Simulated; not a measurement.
# O8Au4Ni4, PBE +U: a self-consistent calculation at fixed positions

Program: an electronic-structure code (development build), plane waves with its own PAW datasets. The cell is a known structure type with other elements put in, at an estimated volume. It was generated, and needn't be a real material.

## Input

Lengths are in Å, energies in eV and positions fractional. Keys for the starting density, mixing and convergence are left out.

```yaml
crystal:
  lattice:
    - [2.84580254, 0.0, 0.0]
    - [-1.42290077, 2.46454061, 0.0]
    - [0.0, 0.0, 23.22991869]
  atoms:
    - { symbol: O, position: [0.3333, 0.6667, 0.0402] }
    - { symbol: O, position: [0.3333, 0.6667, 0.5402] }
    - { symbol: O, position: [0.6666, 0.3333, 0.2902] }
    - { symbol: O, position: [0.6666, 0.3333, 0.7902] }
    - { symbol: O, position: [0.3333, 0.6667, 0.2098] }
    - { symbol: O, position: [0.3333, 0.6667, 0.7098] }
    - { symbol: O, position: [0.6667, 0.3334, 0.4598] }
    - { symbol: O, position: [0.6667, 0.3334, 0.9598] }
    - { symbol: Au, position: [0.3333, 0.6667, 0.125] }
    - { symbol: Au, position: [0.3333, 0.6667, 0.625] }
    - { symbol: Au, position: [0.6666, 0.3333, 0.375] }
    - { symbol: Au, position: [0.6666, 0.3333, 0.875] }
    - { symbol: Ni, position: [0.0, 0.0, 0.0] }
    - { symbol: Ni, position: [0.0, 0.0, 0.5] }
    - { symbol: Ni, position: [0.0, 0.0, 0.25] }
    - { symbol: Ni, position: [0.0, 0.0, 0.75] }
kpoints:
  mp_grid: { grid: [7, 7, 1], shift: [0.0, 0.0, 0.5] }
magnetization:
  spin_polarized: true
scf:
  occupations: { method: methfessel_paxton, width: 0.0151 }
hamiltonian:
  pseudopotentials: { kind: paw }
  xc: pbe
  hubbard:
    projectors: all-electron-ortho-atomic
    sites: [{ species: Ni, l: d, u_eff: 6.54 }]
basis:
  ecutwfc: 420
```

## Result

- Free energy: -80473.1484 eV per cell, -5029.5718 eV per atom (its zero depends on the PAW datasets)
- Energy extrapolated to zero smearing: -80473.1483 eV per cell
- Valence electrons: 196
- k-points at the start of the run: 25
- Spin: collinear
- Total spin moment of the cell: about 5.0 μB

Electrons near each atom are the smooth valence density's integral over a sphere (radii in Å: O 0.95, Au 1.40, Ni 1.38). The spheres may overlap, only waves up to 11 Å⁻¹ are summed, and the values aren't ionic charges. The spin moments are the program's own, from other spheres that don't overlap.

| Atom | Electrons | Spin moment, μB |
|---|---|---|
| O 1 | 5.81 | -0.05 |
| O 2 | 5.81 | -0.05 |
| O 3 | 5.81 | -0.05 |
| O 4 | 5.81 | -0.05 |
| O 5 | 5.81 | -0.05 |
| O 6 | 5.81 | -0.05 |
| O 7 | 5.81 | -0.05 |
| O 8 | 5.81 | -0.05 |
| Au 9 | 18.19 | -0.07 |
| Au 10 | 18.19 | -0.07 |
| Au 11 | 18.19 | -0.07 |
| Au 12 | 18.19 | -0.07 |
| Ni 13 | 19.02 | 1.37 |
| Ni 14 | 19.02 | 1.37 |
| Ni 15 | 19.02 | 1.37 |
| Ni 16 | 19.02 | 1.37 |

Long-wave Fourier components of the smooth valence density, as its integral over the cell times exp(-iG·r), in electrons:

| h k l | d, Å | Re | Im |
|---|---|---|---|
| 0 0 4 | 5.808 | 23.4 | 0.00 |
| 0 0 8 | 2.904 | 83.7 | 0.00 |
| 0 1 0 | 2.465 | 14.5 | 0.00 |
| 1 0 0 | 2.465 | 14.5 | -0.01 |
| 1 -1 0 | 2.465 | 14.5 | -0.01 |
| 0 1 2 | 2.411 | 44.3 | 0.00 |
| 0 1 -2 | 2.411 | -44.3 | 0.00 |
| 1 0 2 | 2.411 | -44.3 | -0.01 |
| 1 0 -2 | 2.411 | 44.3 | 0.01 |
| 1 -1 2 | 2.411 | 44.3 | 0.01 |
| 1 -1 -2 | 2.411 | -44.3 | -0.01 |
| 0 1 4 | 2.269 | 55.5 | 0.00 |
| 0 1 -4 | 2.269 | 55.5 | 0.00 |
| 1 0 4 | 2.269 | 55.5 | 0.01 |

This state isn't known to be the ground state.
